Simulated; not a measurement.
# PbF5, r2SCAN: a self-consistent calculation at fixed positions

Program: an electronic-structure code (development build), plane waves with its own PAW datasets. The system is an isolated atom, molecule or cluster in a periodic box.

## Input

Lengths are in Å, energies in eV and positions fractional. Keys for the starting density, mixing and convergence are left out.

```yaml
crystal:
  lattice:
    - [15.239576, 0.0, 0.0]
    - [0.0, 15.239576, 0.0]
    - [0.0, 0.0, 15.239576]
  atoms:
    - { symbol: Pb, position: [0.5, 0.5, 0.5] }
    - { symbol: F, position: [0.620526394, 0.5, 0.5] }
    - { symbol: F, position: [0.439736803, 0.604378919, 0.5] }
    - { symbol: F, position: [0.439736803, 0.395621081, 0.5] }
    - { symbol: F, position: [0.5, 0.5, 0.620526394] }
    - { symbol: F, position: [0.5, 0.5, 0.379473606] }
kpoints:
  mp_grid: { grid: [1, 1, 1], shift: [0.0, 0.0, 0.0] }
magnetization:
  spin_polarized: true
scf:
  occupations: { method: fermi_dirac }
hamiltonian:
  pseudopotentials: { kind: paw }
  xc: r2scan
basis:
  ecutwfc: 500
```

## Result

- Free energy: -15961.0243 eV per cell, -2660.1707 eV per atom (its zero depends on the PAW datasets)
- Energy extrapolated to zero smearing: -15961.0181 eV per cell
- Valence electrons: 49
- k-points at the start of the run: 1
- Spin: collinear
- Total spin moment of the cell: about 1.0 μB

Electrons near each atom are the smooth valence density's integral over a sphere (radii in Å: Pb 1.40, F 0.96). The spheres may overlap, only waves up to 11 Å⁻¹ are summed, and the values aren't ionic charges. The spin moments are the program's own, from other spheres that don't overlap.

| Atom | Electrons | Spin moment, μB |
|---|---|---|
| Pb 1 | 13.66 | 0.11 |
| F 2 | 6.77 | 0.12 |
| F 3 | 6.77 | 0.12 |
| F 4 | 6.77 | 0.12 |
| F 5 | 6.72 | 0.26 |
| F 6 | 6.72 | 0.26 |

Long-wave Fourier components of the smooth valence density, as its integral over the cell times exp(-iG·r), in electrons:

| h k l | d, Å | Re | Im |
|---|---|---|---|
| 0 0 1 | 15.240 | -44.4 | 0.00 |
| 0 1 0 | 15.240 | -45.3 | 0.00 |
| 1 0 0 | 15.240 | -45.3 | -0.38 |
| 0 1 1 | 10.776 | 40.8 | 0.00 |
| 0 1 -1 | 10.776 | 40.8 | 0.00 |
| 1 0 1 | 10.776 | 40.8 | 0.37 |
| 1 0 -1 | 10.776 | 40.8 | 0.37 |
| 1 1 0 | 10.776 | 41.9 | -0.72 |
| 1 -1 0 | 10.776 | 41.9 | -0.72 |
| 1 1 1 | 8.799 | -37.4 | 0.71 |
| 1 1 -1 | 8.799 | -37.4 | 0.71 |
| 1 -1 1 | 8.799 | -37.4 | 0.71 |
| 1 -1 -1 | 8.799 | -37.4 | 0.71 |
| 0 0 2 | 7.620 | 33.2 | 0.00 |

This state isn't known to be the ground state.
